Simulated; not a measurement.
# O4Cl2Cd2Tl2, r2SCAN: a self-consistent calculation at fixed positions

Program: an electronic-structure code (development build), plane waves with its own PAW datasets. The cell is a known structure type with other elements put in, at an estimated volume. It was generated, and needn't be a real material.

## Input

Lengths are in Å, energies in eV and positions fractional. Keys for the starting density, mixing and convergence are left out.

```yaml
crystal:
  lattice:
    - [7.520417, 0.0, 0.0]
    - [0.0, 4.102938, 0.0]
    - [-1.200305, 0.0, 5.884415]
  atoms:
    - { symbol: O, position: [0.864, 0.25, 0.513] }
    - { symbol: O, position: [0.136, 0.75, 0.487] }
    - { symbol: O, position: [0.4, 0.25, 0.555] }
    - { symbol: O, position: [0.6, 0.75, 0.445] }
    - { symbol: Cl, position: [0.8182, 0.75, 0.036] }
    - { symbol: Cl, position: [0.1818, 0.25, 0.964] }
    - { symbol: Cd, position: [0.9092, 0.75, 0.6637] }
    - { symbol: Cd, position: [0.0908, 0.25, 0.3363] }
    - { symbol: Tl, position: [0.5954, 0.25, 0.3101] }
    - { symbol: Tl, position: [0.4046, 0.75, 0.6899] }
kpoints:
  mp_grid: { grid: [3, 5, 3], shift: [0.5, 0.0, 0.5] }
magnetization:
  spin_polarized: false
scf:
  occupations: { method: fermi_dirac }
  lower_state_search: "off"
hamiltonian:
  pseudopotentials: { kind: paw }
  xc: r2scan
basis:
  ecutwfc: 500
```

## Result

- Free energy: -43892.5752 eV per cell, -4389.2575 eV per atom (its zero depends on the PAW datasets)
- Energy extrapolated to zero smearing: -43892.5459 eV per cell
- Valence electrons: 104
- k-points at the start of the run: 15
- Spin: not polarised

Electrons near each atom are the smooth valence density's integral over a sphere (radii in Å: O 0.95, Cl 1.28, Cd 1.40, Tl 1.40). The spheres may overlap, only waves up to 11 Å⁻¹ are summed, and the values aren't ionic charges.

| Atom | Electrons |
|---|---|
| O 1 | 5.66 |
| O 2 | 5.66 |
| O 3 | 5.61 |
| O 4 | 5.61 |
| Cl 5 | 6.20 |
| Cl 6 | 6.20 |
| Cd 7 | 18.74 |
| Cd 8 | 18.74 |
| Tl 9 | 11.25 |
| Tl 10 | 11.25 |

Long-wave Fourier components of the smooth valence density, as its integral over the cell times exp(-iG·r), in electrons:

| h k l | d, Å | Re | Im |
|---|---|---|---|
| 1 0 0 | 7.369 | 15.8 | 0.00 |
| 0 0 1 | 5.884 | -36.6 | 0.00 |
| 1 0 -1 | 5.125 | -1.52 | 0.00 |
| 1 0 1 | 4.207 | -5.13 | 0.00 |
| 2 0 0 | 3.684 | 14.3 | 0.00 |
| 1 1 0 | 3.585 | -13.2 | 0.00 |
| 1 -1 0 | 3.585 | 13.2 | 0.00 |
| 2 0 -1 | 3.448 | 23.6 | 0.00 |
| 0 1 1 | 3.366 | -33.1 | 0.00 |
| 0 1 -1 | 3.366 | 33.1 | 0.00 |
| 1 1 -1 | 3.203 | 6.39 | 0.00 |
| 1 -1 -1 | 3.203 | -6.39 | 0.00 |
| 1 0 -2 | 2.942 | -7.35 | 0.00 |
| 0 0 2 | 2.942 | -0.60 | 0.00 |

This state isn't known to be the ground state.
